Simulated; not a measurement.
# B3HfCa4N6, a composed functional: a self-consistent calculation at fixed positions

Program: an electronic-structure code (development build), plane waves with its own PAW datasets. The cell is a known structure type with other elements put in, at an estimated volume, with no exact symmetry. It was generated, and needn't be a real material.

## Input

Lengths are in Å, energies in eV and positions fractional. Keys for the starting density, mixing and convergence are left out.

```yaml
crystal:
  lattice:
    - [-3.5898806, 3.71084396, 3.6418614]
    - [3.61080489, -3.63258089, 3.58452263]
    - [3.56406835, 3.60676865, -3.56359834]
  atoms:
    - { symbol: B, position: [0.003501, 0.523383, 0.529613] }
    - { symbol: B, position: [0.508547, 0.013163, 0.498316] }
    - { symbol: B, position: [0.485921, 0.469138, 0.970432] }
    - { symbol: Hf, position: [0.982212, 0.976771, 0.984982] }
    - { symbol: Ca, position: [0.523962, 0.52724, 0.517966] }
    - { symbol: Ca, position: [0.485023, 0.96199, 0.993268] }
    - { symbol: Ca, position: [0.025504, 0.025799, 0.501782] }
    - { symbol: Ca, position: [0.969159, 0.490592, 0.990108] }
    - { symbol: "N", position: [0.984491, 0.354646, 0.344759] }
    - { symbol: "N", position: [0.283096, 0.969571, 0.284262] }
    - { symbol: "N", position: [0.026593, 0.705443, 0.716004] }
    - { symbol: "N", position: [0.715567, 0.000925, 0.714425] }
    - { symbol: "N", position: [0.314143, 0.322709, 0.023886] }
    - { symbol: "N", position: [0.706714, 0.708248, 0.023353] }
kpoints:
  mp_grid: { grid: [4, 4, 4], shift: [0.0, 0.0, 0.5] }
magnetization:
  spin_polarized: false
scf:
  occupations: { method: fermi_dirac }
  lower_state_search: "off"
hamiltonian:
  pseudopotentials: { kind: paw }
  xc:
    exchange: { pbe: { weight: 1.0, kappa: 0.888, mu: 0.1382 } }
    correlation: pbesol
total_charge: -2
basis:
  ecutwfc: 420
```

## Result

- Free energy: -25543.0871 eV per cell, -1824.5062 eV per atom (its zero depends on the PAW datasets)
- Energy extrapolated to zero smearing: -25543.0070 eV per cell
- Valence electrons: 107
- k-points at the start of the run: 32
- Spin: not polarised

Electrons near each atom are the smooth valence density's integral over a sphere (radii in Å: B 1.15, Hf 1.40, Ca 1.40, N 1.02). The spheres may overlap, only waves up to 11 Å⁻¹ are summed, and the values aren't ionic charges.

| Atom | Electrons |
|---|---|
| B 1 | 5.40 |
| B 2 | 3.40 |
| B 3 | 3.91 |
| Hf 4 | 24.68 |
| Ca 5 | 8.70 |
| Ca 6 | 8.71 |
| Ca 7 | 8.70 |
| Ca 8 | 8.72 |
| N 9 | 5.27 |
| N 10 | 5.03 |
| N 11 | 5.37 |
| N 12 | 5.00 |
| N 13 | 5.09 |
| N 14 | 5.07 |

Long-wave Fourier components of the smooth valence density, as its integral over the cell times exp(-iG·r), in electrons:

| h k l | d, Å | Re | Im |
|---|---|---|---|
| 1 0 0 | 5.197 | 23.8 | 2.95 |
| 1 -1 0 | 5.141 | 21.4 | -1.38 |
| 0 1 0 | 5.106 | 21.4 | 6.14 |
| 0 0 1 | 5.104 | 23.4 | 4.11 |
| 0 1 -1 | 5.086 | 22.8 | 3.46 |
| 1 0 -1 | 5.076 | 21.6 | 0.70 |
| 1 -1 1 | 3.658 | 7.52 | 0.77 |
| 1 1 -1 | 3.612 | 8.62 | 3.88 |
| 1 -1 -1 | 3.587 | 9.70 | -3.51 |
| 2 -1 0 | 2.997 | 3.38 | -1.09 |
| 1 0 1 | 2.988 | 5.09 | 4.31 |
| 1 1 0 | 2.976 | 7.08 | -0.12 |
| 2 0 -1 | 2.971 | 4.82 | 7.00 |
| 1 -2 1 | 2.960 | 3.83 | 1.44 |

This state isn't known to be the ground state.
